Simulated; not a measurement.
# Cs4C6, PBEsol: a self-consistent calculation at fixed positions

Program: an electronic-structure code (development build), plane waves with its own PAW datasets. The cell is a known structure type with other elements put in, at an estimated volume. It was generated, and needn't be a real material.

## Input

Lengths are in Å, energies in eV and positions fractional. Keys for the starting density, mixing and convergence are left out.

```yaml
crystal:
  lattice:
    - [-4.621671, 0.0, 4.374181]
    - [4.621671, 0.0, 4.374181]
    - [0.0, 6.951508, 4.374181]
  atoms:
    - { symbol: Cs, position: [0.75, 0.25, 0.5] }
    - { symbol: Cs, position: [0.25, 0.75, 0.5] }
    - { symbol: C, position: [0.1246, 0.1246, 0.1424] }
    - { symbol: C, position: [0.267, 0.267, 0.8576] }
    - { symbol: C, position: [0.8754, 0.8754, 0.8576] }
    - { symbol: C, position: [0.733, 0.733, 0.1424] }
    - { symbol: C, position: [0.8565, 0.8565, 0.287] }
    - { symbol: C, position: [0.1435, 0.1435, 0.713] }
    - { symbol: Cs, position: [0.71227, 0.28773, 0.0] }
    - { symbol: Cs, position: [0.28773, 0.71227, 0.0] }
kpoints:
  mp_grid: { grid: [3, 3, 3], shift: [0.0, 0.0, 0.0] }
magnetization:
  spin_polarized: false
scf:
  occupations: { method: fermi_dirac }
  lower_state_search: "off"
hamiltonian:
  pseudopotentials: { kind: paw }
  xc: pbesol
basis:
  ecutwfc: 420
```

## Result

- Free energy: -23803.2627 eV per cell, -2380.3263 eV per atom (its zero depends on the PAW datasets)
- Energy extrapolated to zero smearing: -23803.0722 eV per cell
- Valence electrons: 60
- k-points at the start of the run: 8
- Spin: not polarised

Electrons near each atom are the smooth valence density's integral over a sphere (radii in Å: Cs 1.40, C 1.06). The spheres may overlap, only waves up to 11 Å⁻¹ are summed, and the values aren't ionic charges.

| Atom | Electrons |
|---|---|
| Cs 1 | 6.68 |
| Cs 2 | 6.68 |
| C 3 | 3.18 |
| C 4 | 3.18 |
| C 5 | 3.18 |
| C 6 | 3.18 |
| C 7 | 3.18 |
| C 8 | 3.18 |
| Cs 9 | 6.70 |
| Cs 10 | 6.70 |

Long-wave Fourier components of the smooth valence density, as its integral over the cell times exp(-iG·r), in electrons:

| h k l | d, Å | Re | Im |
|---|---|---|---|
| 0 0 1 | 6.952 | 7.54 | 0.00 |
| 0 1 0 | 5.779 | 5.49 | 0.00 |
| 0 1 1 | 5.779 | 5.49 | 0.00 |
| 1 0 0 | 5.779 | 5.49 | 0.00 |
| 1 0 1 | 5.779 | 5.49 | 0.00 |
| 1 -1 0 | 4.622 | -1.05 | 0.00 |
| 1 1 1 | 4.374 | -3.55 | 0.00 |
| 1 -1 1 | 3.849 | 6.57 | 0.00 |
| 1 -1 -1 | 3.849 | 6.57 | 0.00 |
| 0 1 2 | 3.744 | -6.32 | 0.00 |
| 0 1 -1 | 3.744 | -6.32 | 0.00 |
| 1 0 2 | 3.744 | -6.32 | 0.00 |
| 1 0 -1 | 3.744 | -6.32 | 0.00 |
| 1 1 0 | 3.702 | 10.3 | 0.00 |

This state isn't known to be the ground state.
